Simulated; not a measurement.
# Si2Ag2Sr, PBE: a self-consistent calculation at fixed positions

Program: an electronic-structure code (development build), plane waves with its own PAW datasets. The cell is strained, with displaced atoms. It was generated, and needn't be a real material.

## Input

Lengths are in Å, energies in eV and positions fractional. Keys for the starting density, mixing and convergence are left out.

```yaml
crystal:
  lattice:
    - [0.045102, 4.341419, -0.081571]
    - [4.418626, 0.045102, -0.017778]
    - [2.253133, 2.290847, -5.451005]
  atoms:
    - { symbol: Si, position: [0.383016, 0.387006, 0.278189] }
    - { symbol: Si, position: [0.693657, 0.630211, 0.742117] }
    - { symbol: Ag, position: [0.775327, 0.135994, 0.533807] }
    - { symbol: Ag, position: [0.265003, 0.694588, 0.496633] }
    - { symbol: Sr, position: [0.001821, 0.018015, 0.953799] }
kpoints:
  mp_grid: { grid: [5, 5, 4], shift: [0.5, 0.5, 0.0] }
magnetization:
  spin_polarized: false
scf:
  occupations: { method: fermi_dirac }
  lower_state_search: "off"
hamiltonian:
  pseudopotentials: { kind: paw }
  xc: pbe
basis:
  ecutwfc: 420
```

## Result

- Free energy: -19996.0890 eV per cell, -3999.2178 eV per atom (its zero depends on the PAW datasets)
- Energy extrapolated to zero smearing: -19996.0637 eV per cell
- Valence electrons: 56
- k-points at the start of the run: 51
- Spin: not polarised

Electrons near each atom are the smooth valence density's integral over a sphere (radii in Å: Si 1.40, Ag 1.40, Sr 1.40). The spheres may overlap, only waves up to 11 Å⁻¹ are summed, and the values aren't ionic charges.

| Atom | Electrons |
|---|---|
| Si 1 | 3.43 |
| Si 2 | 3.78 |
| Ag 3 | 18.44 |
| Ag 4 | 18.43 |
| Sr 5 | 8.08 |

Long-wave Fourier components of the smooth valence density, as its integral over the cell times exp(-iG·r), in electrons:

| h k l | d, Å | Re | Im |
|---|---|---|---|
| 0 0 1 | 5.398 | -26.1 | 5.35 |
| 0 1 1 | 4.099 | 1.88 | 0.53 |
| 0 1 0 | 4.078 | 8.01 | 2.25 |
| 1 0 1 | 4.078 | -1.32 | 3.66 |
| 1 0 0 | 3.975 | 4.93 | 0.36 |
| 1 1 1 | 3.127 | -17.7 | -8.03 |
| 1 -1 0 | 3.064 | -12.9 | 15.4 |
| 1 0 2 | 2.821 | 10.8 | -0.17 |
| 0 1 2 | 2.800 | 4.05 | 1.20 |
| 0 1 -1 | 2.780 | -0.60 | -5.83 |
| 1 1 2 | 2.744 | 26.5 | 6.90 |
| 1 0 -1 | 2.721 | 7.17 | -1.50 |
| 0 0 2 | 2.699 | 23.9 | -1.91 |
| 1 -1 1 | 2.689 | 19.6 | -13.5 |

This state isn't known to be the ground state.
